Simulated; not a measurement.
# Ga4H4Sr2, PBE: a self-consistent calculation at fixed positions

Program: an electronic-structure code (development build), plane waves with its own PAW datasets. The cell is strained, with displaced atoms. It was generated, and needn't be a real material.

## Input

Lengths are in Å, energies in eV and positions fractional. Keys for the starting density, mixing and convergence are left out.

```yaml
crystal:
  lattice:
    - [2.131991, 3.699505, -4.617879]
    - [-2.198515, 3.773078, 0.028472]
    - [2.059116, 3.727761, 4.606691]
  atoms:
    - { symbol: Ga, position: [0.445051, 0.330903, 0.904751] }
    - { symbol: Ga, position: [0.930339, 0.33864, 0.398939] }
    - { symbol: Ga, position: [0.05118, 0.685972, 0.598667] }
    - { symbol: Ga, position: [0.56623, 0.677941, 0.09739] }
    - { symbol: H, position: [0.10788, 0.349351, 0.220047] }
    - { symbol: H, position: [0.614625, 0.322914, 0.722672] }
    - { symbol: H, position: [0.374682, 0.674618, 0.276963] }
    - { symbol: H, position: [0.891032, 0.660522, 0.785172] }
    - { symbol: Sr, position: [0.994964, 0.980422, 0.998162] }
    - { symbol: Sr, position: [0.502548, 0.984678, 0.505633] }
kpoints:
  mp_grid: { grid: [3, 5, 3], shift: [0.5, 0.0, 0.5] }
magnetization:
  spin_polarized: false
scf:
  occupations: { method: gaussian, width: 0.0199 }
  lower_state_search: "off"
hamiltonian:
  pseudopotentials: { kind: paw }
  xc: pbe
basis:
  ecutwfc: 420
```

## Result

- Free energy: -22287.7912 eV per cell, -2228.7791 eV per atom (its zero depends on the PAW datasets)
- Energy extrapolated to zero smearing: -22287.7910 eV per cell
- Valence electrons: 76
- k-points at the start of the run: 23
- Spin: not polarised

Electrons near each atom are the smooth valence density's integral over a sphere (radii in Å: Ga 1.40, H 0.66, Sr 1.40). The spheres may overlap, only waves up to 11 Å⁻¹ are summed, and the values aren't ionic charges.

| Atom | Electrons |
|---|---|
| Ga 1 | 12.35 |
| Ga 2 | 12.37 |
| Ga 3 | 12.36 |
| Ga 4 | 12.33 |
| H 5 | 0.69 |
| H 6 | 0.70 |
| H 7 | 0.68 |
| H 8 | 0.71 |
| Sr 9 | 8.08 |
| Sr 10 | 8.06 |

Long-wave Fourier components of the smooth valence density, as its integral over the cell times exp(-iG·r), in electrons:

| h k l | d, Å | Re | Im |
|---|---|---|---|
| 1 0 0 | 5.783 | 0.07 | 2.34 |
| 0 0 1 | 5.723 | 0.36 | 0.09 |
| 1 0 -1 | 4.612 | -26.3 | -0.12 |
| 0 1 1 | 3.967 | -0.45 | 0.66 |
| 1 1 0 | 3.927 | -0.08 | 0.47 |
| 0 1 0 | 3.769 | -8.82 | 2.31 |
| 1 1 1 | 3.742 | -10.1 | 2.04 |
| 1 0 1 | 3.680 | -12.1 | -0.31 |
| 1 -1 -1 | 2.942 | 15.0 | -0.40 |
| 0 1 2 | 2.914 | 33.7 | -0.54 |
| 2 1 0 | 2.898 | 16.0 | 0.75 |
| 1 1 -1 | 2.895 | 32.5 | 0.17 |
| 2 0 0 | 2.892 | 34.9 | 0.73 |
| 0 0 2 | 2.862 | 17.8 | -0.17 |

This state isn't known to be the ground state.
